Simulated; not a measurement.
# F12Zr2V2, PBE: a self-consistent calculation at fixed positions

Program: an electronic-structure code (development build), plane waves with its own PAW datasets. The cell matches entry 1532182 of the Crystallography Open Database, at 1.032 times its volume per atom.

## Input

Lengths are in Å, energies in eV and positions fractional. Keys for the starting density, mixing and convergence are left out.

```yaml
crystal:
  lattice:
    - [4.10343559, 4.10343559, 8.20687117]
    - [8.20687117, 4.10343559, 4.10343559]
    - [4.10343559, 8.20687117, 4.10343559]
  atoms:
    - { symbol: F, position: [0.377125, 0.377125, 0.868625] }
    - { symbol: F, position: [0.877125, 0.877125, 0.368625] }
    - { symbol: F, position: [0.122875, 0.631375, 0.122875] }
    - { symbol: F, position: [0.622875, 0.131375, 0.622875] }
    - { symbol: F, position: [0.122875, 0.122875, 0.631375] }
    - { symbol: F, position: [0.622875, 0.622875, 0.131375] }
    - { symbol: F, position: [0.377125, 0.868625, 0.377125] }
    - { symbol: F, position: [0.877125, 0.368625, 0.877125] }
    - { symbol: F, position: [0.368625, 0.877125, 0.877125] }
    - { symbol: F, position: [0.868625, 0.377125, 0.377125] }
    - { symbol: F, position: [0.131375, 0.622875, 0.622875] }
    - { symbol: F, position: [0.631375, 0.122875, 0.122875] }
    - { symbol: Zr, position: [0.0, 0.0, 0.0] }
    - { symbol: Zr, position: [0.5, 0.5, 0.5] }
    - { symbol: V, position: [0.25, 0.25, 0.25] }
    - { symbol: V, position: [0.75, 0.75, 0.75] }
  symmetry: { detect: false, time_reversal: true }
kpoints:
  mp_grid: { grid: [4, 4, 4], shift: [0.5, 0.5, 0.5] }
magnetization:
  spin_polarized: true
scf:
  occupations: { method: fermi_dirac }
  lower_state_search: "off"
hamiltonian:
  pseudopotentials: { kind: paw }
  xc: pbe
basis:
  ecutwfc: 420
```

## Result

- Free energy: -23912.3388 eV per cell, -1494.5212 eV per atom (its zero depends on the PAW datasets)
- Energy extrapolated to zero smearing: -23912.3378 eV per cell
- Valence electrons: 134
- k-points at the start of the run: 32
- Spin: collinear
- Total spin moment of the cell: about 0.0 μB

Electrons near each atom are the smooth valence density's integral over a sphere (radii in Å: F 0.96, Zr 1.40, V 1.40). The spheres may overlap, only waves up to 11 Å⁻¹ are summed, and the values aren't ionic charges. The spin moments are the program's own, from other spheres that don't overlap.

| Atom | Electrons | Spin moment, μB |
|---|---|---|
| F 1 | 6.75 | 0.00 |
| F 2 | 6.75 | 0.00 |
| F 3 | 6.75 | 0.00 |
| F 4 | 6.75 | 0.00 |
| F 5 | 6.75 | 0.00 |
| F 6 | 6.75 | 0.00 |
| F 7 | 6.75 | 0.00 |
| F 8 | 6.75 | 0.00 |
| F 9 | 6.75 | 0.00 |
| F 10 | 6.75 | 0.00 |
| F 11 | 6.75 | 0.00 |
| F 12 | 6.75 | 0.00 |
| Zr 13 | 10.46 | 0.00 |
| Zr 14 | 10.46 | 0.00 |
| V 15 | 12.13 | -2.20 |
| V 16 | 12.13 | 2.20 |

Long-wave Fourier components of the smooth valence density, as its integral over the cell times exp(-iG·r), in electrons:

| h k l | d, Å | Re | Im |
|---|---|---|---|
| 2 2 2 | 4.738 | -2.08 | 0.00 |
| 0 1 1 | 4.738 | -2.08 | 0.00 |
| 1 0 1 | 4.738 | -2.08 | 0.00 |
| 1 1 0 | 4.738 | -2.08 | 0.00 |
| 1 1 2 | 4.103 | 59.7 | 0.00 |
| 1 2 1 | 4.103 | 59.7 | 0.00 |
| 2 1 1 | 4.103 | 59.7 | 0.00 |
| 2 3 3 | 2.902 | 5.97 | 0.00 |
| 3 2 3 | 2.902 | 5.97 | 0.00 |
| 3 3 2 | 2.902 | 5.97 | 0.00 |
| 0 1 -1 | 2.902 | 5.97 | 0.00 |
| 1 0 -1 | 2.902 | 5.97 | 0.00 |
| 1 -1 0 | 2.902 | 5.97 | 0.00 |
| 4 3 3 | 2.474 | -5.79 | 0.00 |

This state isn't known to be the ground state.
